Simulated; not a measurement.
# CeRh3B, r2SCAN: a self-consistent calculation at fixed positions

Program: an electronic-structure code (development build), plane waves with its own PAW datasets. The cell is a known structure type with other elements put in, at an estimated volume. It was generated, and needn't be a real material.

## Input

Lengths are in Å, energies in eV and positions fractional. Keys for the starting density, mixing and convergence are left out.

```yaml
crystal:
  lattice:
    - [4.346453, 0.0, 0.0]
    - [0.0, 4.346453, 0.0]
    - [0.0, 0.0, 4.346453]
  atoms:
    - { symbol: Ce, position: [0.0, 0.0, 0.0] }
    - { symbol: Rh, position: [0.0, 0.5, 0.5] }
    - { symbol: Rh, position: [0.5, 0.0, 0.5] }
    - { symbol: Rh, position: [0.5, 0.5, 0.0] }
    - { symbol: B, position: [0.5, 0.5, 0.5] }
kpoints:
  mp_grid: { grid: [4, 4, 4], shift: [0.0, 0.0, 0.0] }
magnetization:
  spin_polarized: false
scf:
  occupations: { method: gaussian, width: 0.0662 }
  lower_state_search: standard
hamiltonian:
  pseudopotentials: { kind: paw }
  xc: r2scan
basis:
  ecutwfc: 500
```

## Result

- Free energy: -25995.6498 eV per cell, -5199.1300 eV per atom (its zero depends on the PAW datasets)
- Energy extrapolated to zero smearing: -25995.6427 eV per cell
- Valence electrons: 66
- k-points at the start of the run: 10
- Spin: not polarised

Electrons near each atom are the smooth valence density's integral over a sphere (radii in Å: Ce 1.40, Rh 1.40, B 1.15). The spheres may overlap, only waves up to 11 Å⁻¹ are summed, and the values aren't ionic charges.

| Atom | Electrons |
|---|---|
| Ce 1 | 9.28 |
| Rh 2 | 16.33 |
| Rh 3 | 16.33 |
| Rh 4 | 16.33 |
| B 5 | 3.06 |

Long-wave Fourier components of the smooth valence density, as its integral over the cell times exp(-iG·r), in electrons:

| h k l | d, Å | Re | Im |
|---|---|---|---|
| 0 0 1 | 4.346 | -8.28 | 0.00 |
| 0 1 0 | 4.346 | -8.28 | 0.00 |
| 1 0 0 | 4.346 | -8.28 | 0.00 |
| 0 1 1 | 3.073 | -4.94 | 0.00 |
| 0 1 -1 | 3.073 | -4.94 | 0.00 |
| 1 0 1 | 3.073 | -4.94 | 0.00 |
| 1 0 -1 | 3.073 | -4.94 | 0.00 |
| 1 1 0 | 3.073 | -4.94 | 0.00 |
| 1 -1 0 | 3.073 | -4.94 | 0.00 |
| 1 1 1 | 2.509 | 29.1 | 0.00 |
| 1 1 -1 | 2.509 | 29.1 | 0.00 |
| 1 -1 1 | 2.509 | 29.1 | 0.00 |
| 1 -1 -1 | 2.509 | 29.1 | 0.00 |
| 0 0 2 | 2.173 | 25.2 | 0.00 |

This state isn't known to be the ground state.
